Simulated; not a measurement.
# Cu2Sc2O4, r2SCAN +U: a self-consistent calculation at fixed positions

Program: an electronic-structure code (development build), plane waves with its own PAW datasets. The cell matches entry 4000164 of the Crystallography Open Database, at 0.985 times its volume per atom.

## Input

Lengths are in Å, energies in eV and positions fractional. Keys for the starting density, mixing and convergence are left out.

```yaml
crystal:
  lattice:
    - [3.21122146, 0.0, 0.0]
    - [-1.60561073, 2.78100236, 0.0]
    - [0.0, 0.0, 11.35543626]
  atoms:
    - { symbol: Cu, position: [0.3333, 0.6667, 0.25] }
    - { symbol: Cu, position: [0.6666, 0.3333, 0.75] }
    - { symbol: Sc, position: [0.0, 0.0, 0.0] }
    - { symbol: Sc, position: [0.0, 0.0, 0.5] }
    - { symbol: O, position: [0.3333, 0.6667, 0.08969] }
    - { symbol: O, position: [0.6666, 0.3333, 0.58969] }
    - { symbol: O, position: [0.3333, 0.6667, 0.41031] }
    - { symbol: O, position: [0.6667, 0.3334, 0.91031] }
kpoints:
  mp_grid: { grid: [6, 6, 2], shift: [0.0, 0.0, 0.5] }
magnetization:
  spin_polarized: false
scf:
  occupations: { method: fermi_dirac }
hamiltonian:
  pseudopotentials: { kind: paw }
  xc: r2scan
  hubbard:
    projectors: all-electron-ortho-atomic
    sites: [{ species: Cu, l: d, u_eff: 2.59 }]
basis:
  ecutwfc: 500
```

## Result

- Free energy: -19827.6274 eV per cell, -2478.4534 eV per atom (its zero depends on the PAW datasets)
- Energy extrapolated to zero smearing: -19827.6274 eV per cell
- Valence electrons: 84
- k-points at the start of the run: 36
- Spin: not polarised

Electrons near each atom are the smooth valence density's integral over a sphere (radii in Å: Cu 1.40, Sc 1.40, O 0.95). The spheres may overlap, only waves up to 11 Å⁻¹ are summed, and the values aren't ionic charges.

| Atom | Electrons |
|---|---|
| Cu 1 | 19.07 |
| Cu 2 | 19.07 |
| Sc 3 | 9.95 |
| Sc 4 | 9.95 |
| O 5 | 5.82 |
| O 6 | 5.82 |
| O 7 | 5.82 |
| O 8 | 5.82 |

Eigenvalues of the Hubbard occupation matrices (for one spin):

- Cu 1 3d: 0.87 0.99 0.99 1.00 1.00
- Cu 2 3d: 0.87 0.99 0.99 1.00 1.00

Long-wave Fourier components of the smooth valence density, as its integral over the cell times exp(-iG·r), in electrons:

| h k l | d, Å | Re | Im |
|---|---|---|---|
| 0 0 2 | 5.678 | -7.21 | 0.00 |
| 0 0 4 | 2.839 | 29.6 | 0.00 |
| 0 1 0 | 2.781 | -11.0 | 0.00 |
| 1 0 0 | 2.781 | -11.0 | -0.01 |
| 1 -1 0 | 2.781 | -11.0 | -0.01 |
| 0 1 1 | 2.701 | 31.8 | 0.00 |
| 0 1 -1 | 2.701 | -31.8 | 0.00 |
| 1 0 1 | 2.701 | -31.7 | -0.01 |
| 1 0 -1 | 2.701 | 31.8 | 0.01 |
| 1 -1 1 | 2.701 | 31.8 | 0.01 |
| 1 -1 -1 | 2.701 | -31.8 | -0.01 |
| 0 1 2 | 2.498 | 20.5 | 0.00 |
| 0 1 -2 | 2.498 | 20.5 | 0.00 |
| 1 0 2 | 2.498 | 20.5 | 0.01 |

This state isn't known to be the ground state.
